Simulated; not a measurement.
# Rb4Ag2S8Ta2, r2SCAN: a self-consistent calculation at fixed positions

Program: an electronic-structure code (development build), plane waves with its own PAW datasets. The cell is a slab in vacuum. It was generated, and needn't be a real material.

## Input

Lengths are in Å, energies in eV and positions fractional. Keys for the starting density, mixing and convergence are left out.

```yaml
crystal:
  lattice:
    - [15.104924, 0.0, 0.0]
    - [1.974555, 6.854378, 0.0]
    - [0.0, 0.0, 17.21269]
  atoms:
    - { symbol: Rb, position: [0.081797, 0.719954, 0.042168] }
    - { symbol: Rb, position: [0.371883, 0.724639, 0.022431] }
    - { symbol: Rb, position: [0.735041, 0.112974, 0.210151] }
    - { symbol: Rb, position: [0.438026, 0.088194, 0.230171] }
    - { symbol: Ag, position: [0.724808, 0.72871, 0.032232] }
    - { symbol: Ag, position: [0.084004, 0.100074, 0.223657] }
    - { symbol: S, position: [0.971358, 0.895111, 0.225096] }
    - { symbol: S, position: [0.044805, 0.363944, 0.129331] }
    - { symbol: S, position: [0.282935, 0.371989, 0.110539] }
    - { symbol: S, position: [0.239933, 0.941066, 0.164952] }
    - { symbol: S, position: [0.839719, 0.931012, 0.02602] }
    - { symbol: S, position: [0.769734, 0.47192, 0.123261] }
    - { symbol: S, position: [0.529752, 0.4529, 0.144547] }
    - { symbol: S, position: [0.575642, 0.887885, 0.088104] }
    - { symbol: Ta, position: [0.628059, 0.641596, 0.157434] }
    - { symbol: Ta, position: [0.180397, 0.184168, 0.094547] }
kpoints:
  mp_grid: { grid: [2, 3, 1], shift: [0.5, 0.5, 0.0] }
magnetization:
  spin_polarized: false
scf:
  occupations: { method: fermi_dirac }
  lower_state_search: "off"
hamiltonian:
  pseudopotentials: { kind: paw }
  xc: r2scan
basis:
  ecutwfc: 500
```

## Result

- Free energy: -55459.9736 eV per cell, -3466.2484 eV per atom (its zero depends on the PAW datasets)
- Energy extrapolated to zero smearing: -55459.7021 eV per cell
- Valence electrons: 148
- k-points at the start of the run: 3
- Spin: not polarised

Electrons near each atom are the smooth valence density's integral over a sphere (radii in Å: Rb 1.40, Ag 1.40, S 1.32, Ta 1.40). The spheres may overlap, only waves up to 11 Å⁻¹ are summed, and the values aren't ionic charges.

| Atom | Electrons |
|---|---|
| Rb 1 | 7.45 |
| Rb 2 | 7.45 |
| Rb 3 | 7.45 |
| Rb 4 | 7.45 |
| Ag 5 | 18.15 |
| Ag 6 | 18.07 |
| S 7 | 5.03 |
| S 8 | 5.50 |
| S 9 | 5.32 |
| S 10 | 5.61 |
| S 11 | 5.02 |
| S 12 | 5.47 |
| S 13 | 5.36 |
| S 14 | 5.66 |
| Ta 15 | 11.65 |
| Ta 16 | 11.63 |

Long-wave Fourier components of the smooth valence density, as the integral over the cell of the density times exp(-iG·r), in electrons:

| h k l | d, Å | Re | Im |
|---|---|---|---|
| 0 0 1 | 17.213 | 90.4 | -92.4 |
| 1 0 0 | 14.515 | 6.45 | 4.25 |
| 1 0 1 | 11.096 | -4.00 | 0.72 |
| 1 0 -1 | 11.096 | 2.33 | 14.4 |
| 0 0 2 | 8.606 | -1.68 | -82.1 |
| 1 0 2 | 7.403 | -7.71 | 12.4 |
| 1 0 -2 | 7.403 | -7.98 | 9.98 |
| 2 0 0 | 7.257 | -14.1 | -35.0 |
| 1 1 0 | 6.990 | -13.3 | -29.8 |
| 0 1 0 | 6.854 | 19.1 | 11.8 |
| 2 0 1 | 6.687 | -49.4 | -20.8 |
| 2 0 -1 | 6.687 | 6.69 | -16.5 |
| 1 1 1 | 6.476 | -41.5 | -14.4 |
| 1 1 -1 | 6.476 | 7.04 | -16.4 |

This state isn't known to be the ground state.
